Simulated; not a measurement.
# Ba2WO6Fe, r2SCAN +U: a self-consistent calculation at fixed positions

Program: an electronic-structure code (development build), plane waves with its own PAW datasets. The cell is a slab in vacuum. It was generated, and needn't be a real material.

## Input

Lengths are in Å, energies in eV and positions fractional. Keys for the starting density, mixing and convergence are left out.

```yaml
crystal:
  lattice:
    - [5.786573, 0.0, 0.0]
    - [-2.722637, 4.89597, 0.0]
    - [0.0, 0.0, 14.078028]
  atoms:
    - { symbol: Ba, position: [0.55986, 0.401587, 0.202635] }
    - { symbol: Ba, position: [0.198811, 0.788815, 0.046987] }
    - { symbol: W, position: [0.872097, 0.080384, 0.123901], spin: 1.0 }
    - { symbol: O, position: [0.009334, 0.94531, 0.214092] }
    - { symbol: O, position: [0.197431, 0.306679, 0.033443] }
    - { symbol: O, position: [0.688378, 0.266002, 0.036418] }
    - { symbol: O, position: [0.501426, 0.886673, 0.192382] }
    - { symbol: O, position: [0.058388, 0.414485, 0.207406] }
    - { symbol: O, position: [0.750384, 0.814482, 0.041806] }
    - { symbol: Fe, position: [0.207946, 0.783147, 0.288313], spin: -4.0 }
kpoints:
  mp_grid: { grid: [4, 4, 1], shift: [0.0, 0.5, 0.0] }
magnetization:
  spin_polarized: true
scf:
  occupations: { method: fermi_dirac }
hamiltonian:
  pseudopotentials: { kind: paw }
  xc: r2scan
  hubbard:
    projectors: all-electron-ortho-atomic
    sites:
      - { species: Fe, l: d, u_eff: 3.94 }
      - { species: W, l: d, u_eff: 2.91 }
basis:
  ecutwfc: 500
```

## Result

- Free energy: -30222.4710 eV per cell, -3022.2471 eV per atom (its zero depends on the PAW datasets)
- Energy extrapolated to zero smearing: -30222.4285 eV per cell
- Valence electrons: 86
- k-points at the start of the run: 8
- Spin: collinear
- Total spin moment of the cell: about -4.0 μB

Electrons near each atom are the smooth valence density's integral over a sphere (radii in Å: Ba 1.40, W 1.40, O 0.95, Fe 1.40). The spheres may overlap, only waves up to 11 Å⁻¹ are summed, and the values aren't ionic charges. The spin moments are the program's own, from other spheres that don't overlap.

| Atom | Electrons | Spin moment, μB |
|---|---|---|
| Ba 1 | 7.38 | -0.01 |
| Ba 2 | 7.39 | 0.00 |
| W 3 | 13.27 | -0.03 |
| O 4 | 5.81 | -0.02 |
| O 5 | 5.55 | 0.15 |
| O 6 | 5.54 | 0.23 |
| O 7 | 5.72 | -0.04 |
| O 8 | 5.70 | -0.02 |
| O 9 | 5.80 | 0.00 |
| Fe 10 | 15.09 | -3.38 |

Long-wave Fourier components of the smooth valence density, as its integral over the cell times exp(-iG·r), in electrons:

| h k l | d, Å | Re | Im |
|---|---|---|---|
| 0 0 1 | 14.078 | 40.2 | -57.6 |
| 0 0 2 | 7.039 | -11.8 | -31.3 |
| 1 0 0 | 5.057 | 11.8 | -6.24 |
| 1 -1 0 | 4.905 | -9.40 | 4.18 |
| 0 1 0 | 4.896 | 12.5 | 7.55 |
| 1 0 1 | 4.759 | -3.16 | -0.59 |
| 1 0 -1 | 4.759 | 12.5 | 16.6 |
| 0 0 3 | 4.693 | 1.32 | 2.11 |
| 1 -1 1 | 4.632 | 5.21 | 18.0 |
| 1 -1 -1 | 4.632 | 2.56 | -0.78 |
| 0 1 1 | 4.624 | 15.6 | -15.7 |
| 0 1 -1 | 4.624 | -2.70 | 2.27 |
| 1 0 2 | 4.107 | 9.63 | 7.40 |
| 1 0 -2 | 4.107 | -14.9 | 15.7 |

This state isn't known to be the ground state.
